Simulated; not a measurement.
# FeNi3O7, a composed functional: a self-consistent calculation at fixed positions

Program: an electronic-structure code (development build), plane waves with its own PAW datasets. The cell is a known structure type with other elements put in, at an estimated volume. It was generated, and needn't be a real material.

## Input

Lengths are in Å, energies in eV and positions fractional. Keys for the starting density, mixing and convergence are left out.

```yaml
crystal:
  lattice:
    - [0.0, 2.64912288, 0.0]
    - [4.81158595, -1.32456194, 2.89854505]
    - [4.81158595, 1.32456194, -2.89854505]
  atoms:
    - { symbol: Fe, position: [0.665, 0.665, 0.335] }
    - { symbol: Ni, position: [0.705, 0.205, 0.795] }
    - { symbol: Ni, position: [0.896, 0.1288, 0.3368] }
    - { symbol: Ni, position: [0.896, 0.6632, 0.8712] }
    - { symbol: O, position: [0.987, 0.987, 0.013] }
    - { symbol: O, position: [0.607, 0.9083, 0.6943] }
    - { symbol: O, position: [0.607, 0.3057, 0.0917] }
    - { symbol: O, position: [0.223, 0.874, 0.428] }
    - { symbol: O, position: [0.223, 0.572, 0.126] }
    - { symbol: O, position: [0.386, 0.271, 0.499] }
    - { symbol: O, position: [0.386, 0.501, 0.729] }
kpoints:
  mp_grid: { grid: [7, 4, 4], shift: [0.0, 0.0, 0.0] }
magnetization:
  spin_polarized: false
scf:
  occupations: { method: fermi_dirac }
  lower_state_search: "off"
hamiltonian:
  pseudopotentials: { kind: paw }
  xc: { exchange: { pbe: 0.87, slater: 0.13 }, correlation: lyp }
basis:
  ecutwfc: 420
```

## Result

- Free energy: -25890.7603 eV per cell, -2353.7055 eV per atom (its zero depends on the PAW datasets)
- Energy extrapolated to zero smearing: -25890.6182 eV per cell
- Valence electrons: 112
- k-points at the start of the run: 37
- Spin: not polarised

Electrons near each atom are the smooth valence density's integral over a sphere (radii in Å: Fe 1.40, Ni 1.38, O 0.95). The spheres may overlap, only waves up to 11 Å⁻¹ are summed, and the values aren't ionic charges.

| Atom | Electrons |
|---|---|
| Fe 1 | 16.98 |
| Ni 2 | 19.05 |
| Ni 3 | 19.87 |
| Ni 4 | 19.87 |
| O 5 | 5.78 |
| O 6 | 5.82 |
| O 7 | 5.82 |
| O 8 | 5.80 |
| O 9 | 5.80 |
| O 10 | 5.75 |
| O 11 | 5.75 |

Long-wave Fourier components of the smooth valence density, as its integral over the cell times exp(-iG·r), in electrons:

| h k l | d, Å | Re | Im |
|---|---|---|---|
| 0 0 1 | 4.966 | 1.04 | 2.09 |
| 0 1 0 | 4.966 | 1.04 | -2.09 |
| 0 1 1 | 4.812 | -6.54 | 0.00 |
| 0 1 -1 | 2.898 | -10.3 | 6.66 |
| 0 1 2 | 2.807 | -4.78 | 8.33 |
| 0 2 1 | 2.807 | -4.78 | -8.33 |
| 1 0 1 | 2.554 | 3.28 | 0.00 |
| 1 -1 0 | 2.554 | 3.28 | 0.00 |
| 0 0 2 | 2.483 | -16.5 | 30.0 |
| 0 2 0 | 2.483 | -16.5 | -30.0 |
| 1 -1 1 | 2.409 | 4.26 | -27.2 |
| 1 0 0 | 2.409 | 4.26 | 27.2 |
| 0 2 2 | 2.406 | 36.0 | 0.00 |
| 1 0 2 | 2.154 | -18.4 | -3.75 |

This state isn't known to be the ground state.
